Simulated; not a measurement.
# O, a composed functional: a self-consistent calculation at fixed positions

Program: an electronic-structure code (development build), plane waves with its own PAW datasets. The system is an isolated atom, molecule or cluster in a periodic box.

## Input

Lengths are in Å, energies in eV and positions fractional. Keys for the starting density, mixing and convergence are left out.

```yaml
crystal:
  lattice:
    - [10.145907, 0.0, 0.0]
    - [0.0, 9.201691, 0.0]
    - [0.0, 0.0, 10.399869]
  atoms:
    - { symbol: O, position: [0.94911, 0.020996, 0.21683] }
kpoints:
  mp_grid: { grid: [1, 1, 1], shift: [0.0, 0.0, 0.0] }
magnetization:
  spin_polarized: false
scf:
  occupations: { method: cold, width: 0.0798 }
  lower_state_search: "off"
hamiltonian:
  pseudopotentials: { kind: paw }
  xc:
    exchange: { pbe: { weight: 1.0, kappa: 1.15, mu: 0.2497 } }
    correlation: lda
basis:
  ecutwfc: 420
```

## Result

- Free energy: -572.1547 eV per cell, -572.1547 eV per atom (its zero depends on the PAW datasets)
- Energy extrapolated to zero smearing: -572.1352 eV per cell
- Valence electrons: 6
- k-points at the start of the run: 1
- Spin: not polarised

Electrons near each atom are the smooth valence density's integral over a sphere (radii in Å: O 0.95). The spheres may overlap, only waves up to 11 Å⁻¹ are summed, and the values aren't ionic charges.

| Atom | Electrons |
|---|---|
| O 1 | 5.01 |

Long-wave Fourier components of the smooth valence density, as its integral over the cell times exp(-iG·r), in electrons:

| h k l | d, Å | Re | Im |
|---|---|---|---|
| 0 0 1 | 10.400 | 1.20 | -5.68 |
| 1 0 0 | 10.146 | 5.50 | 1.82 |
| 0 1 0 | 9.202 | 5.70 | -0.76 |
| 1 0 1 | 7.262 | 2.83 | -4.85 |
| 1 0 -1 | 7.262 | -0.62 | 5.58 |
| 0 1 1 | 6.891 | 0.43 | -5.56 |
| 0 1 -1 | 6.891 | 1.86 | 5.25 |
| 1 1 0 | 6.816 | 5.47 | 1.04 |
| 1 -1 0 | 6.816 | 5.01 | 2.43 |
| 1 1 1 | 5.701 | 2.08 | -4.97 |
| 1 1 -1 | 5.701 | 0.11 | 5.39 |
| 1 -1 1 | 5.701 | 3.30 | -4.26 |
| 1 -1 -1 | 5.701 | -1.30 | 5.23 |
| 0 0 2 | 5.200 | -4.83 | -2.14 |

This state isn't known to be the ground state.
